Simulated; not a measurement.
# Ta4Te4Se4GaS, r2SCAN: a self-consistent calculation at fixed positions

Program: an electronic-structure code (development build), plane waves with its own PAW datasets. The cell is a crystal's, with a point defect. It was generated, and needn't be a real material.

## Input

Lengths are in Å, energies in eV and positions fractional. Keys for the starting density, mixing and convergence are left out.

```yaml
crystal:
  lattice:
    - [-0.036886, 5.507064, 5.509234]
    - [5.583791, -0.092342, 5.56469]
    - [5.482067, 5.460796, 0.009382]
  atoms:
    - { symbol: Ta, position: [0.625883, 0.5932, 0.598987] }
    - { symbol: Ta, position: [0.205252, 0.576561, 0.57493] }
    - { symbol: Ta, position: [0.568346, 0.62254, 0.210066] }
    - { symbol: Ta, position: [0.576641, 0.19685, 0.582913] }
    - { symbol: Te, position: [0.870255, 0.875819, 0.827833] }
    - { symbol: Te, position: [0.41776, 0.897198, 0.797029] }
    - { symbol: Te, position: [0.867591, 0.88125, 0.396929] }
    - { symbol: Te, position: [0.856225, 0.436753, 0.830998] }
    - { symbol: Se, position: [0.367227, 0.340544, 0.369891] }
    - { symbol: Se, position: [0.857021, 0.350854, 0.406124] }
    - { symbol: Se, position: [0.365505, 0.348488, 0.915717] }
    - { symbol: Se, position: [0.359858, 0.912255, 0.342453] }
    - { symbol: Ga, position: [0.012313, 1.0e-05, 0.025557] }
    - { symbol: S, position: [0.085228, 0.579664, 0.22543] }
kpoints:
  mp_grid: { grid: [3, 3, 3], shift: [0.5, 0.0, 0.0] }
magnetization:
  spin_polarized: false
scf:
  occupations: { method: fermi_dirac }
  lower_state_search: "off"
hamiltonian:
  pseudopotentials: { kind: paw }
  xc: r2scan
basis:
  ecutwfc: 500
```

## Result

- Free energy: -94366.5679 eV per cell, -6740.4691 eV per atom (its zero depends on the PAW datasets)
- Energy extrapolated to zero smearing: -94366.4289 eV per cell
- Valence electrons: 199
- k-points at the start of the run: 14
- Spin: not polarised

Electrons near each atom are the smooth valence density's integral over a sphere (radii in Å: Ta 1.40, Te 1.40, Se 1.40, Ga 1.40, S 1.32). The spheres may overlap, only waves up to 11 Å⁻¹ are summed, and the values aren't ionic charges.

| Atom | Electrons |
|---|---|
| Ta 1 | 11.12 |
| Ta 2 | 11.10 |
| Ta 3 | 11.06 |
| Ta 4 | 11.40 |
| Te 5 | 14.09 |
| Te 6 | 14.30 |
| Te 7 | 14.33 |
| Te 8 | 14.27 |
| Se 9 | 15.35 |
| Se 10 | 15.35 |
| Se 11 | 14.94 |
| Se 12 | 15.07 |
| Ga 13 | 12.06 |
| S 14 | 5.26 |

Long-wave Fourier components of the smooth valence density, as its integral over the cell times exp(-iG·r), in electrons:

| h k l | d, Å | Re | Im |
|---|---|---|---|
| 0 1 0 | 6.490 | -9.79 | 4.92 |
| 1 0 0 | 6.404 | -12.5 | 6.45 |
| 1 1 1 | 6.348 | -5.20 | -13.8 |
| 0 0 1 | 6.334 | -24.1 | 5.33 |
| 0 1 1 | 5.550 | 12.8 | 2.29 |
| 1 1 0 | 5.532 | 3.96 | 5.14 |
| 1 0 1 | 5.529 | 3.45 | -7.26 |
| 1 -1 0 | 3.967 | 12.6 | -8.99 |
| 1 2 1 | 3.941 | 9.73 | -4.01 |
| 0 1 -1 | 3.926 | 12.2 | 2.67 |
| 1 0 -1 | 3.896 | 22.2 | -5.80 |
| 2 1 1 | 3.895 | 15.1 | -2.63 |
| 1 1 2 | 3.869 | 14.8 | 8.58 |
| 0 2 1 | 3.381 | 9.90 | 8.34 |

This state isn't known to be the ground state.
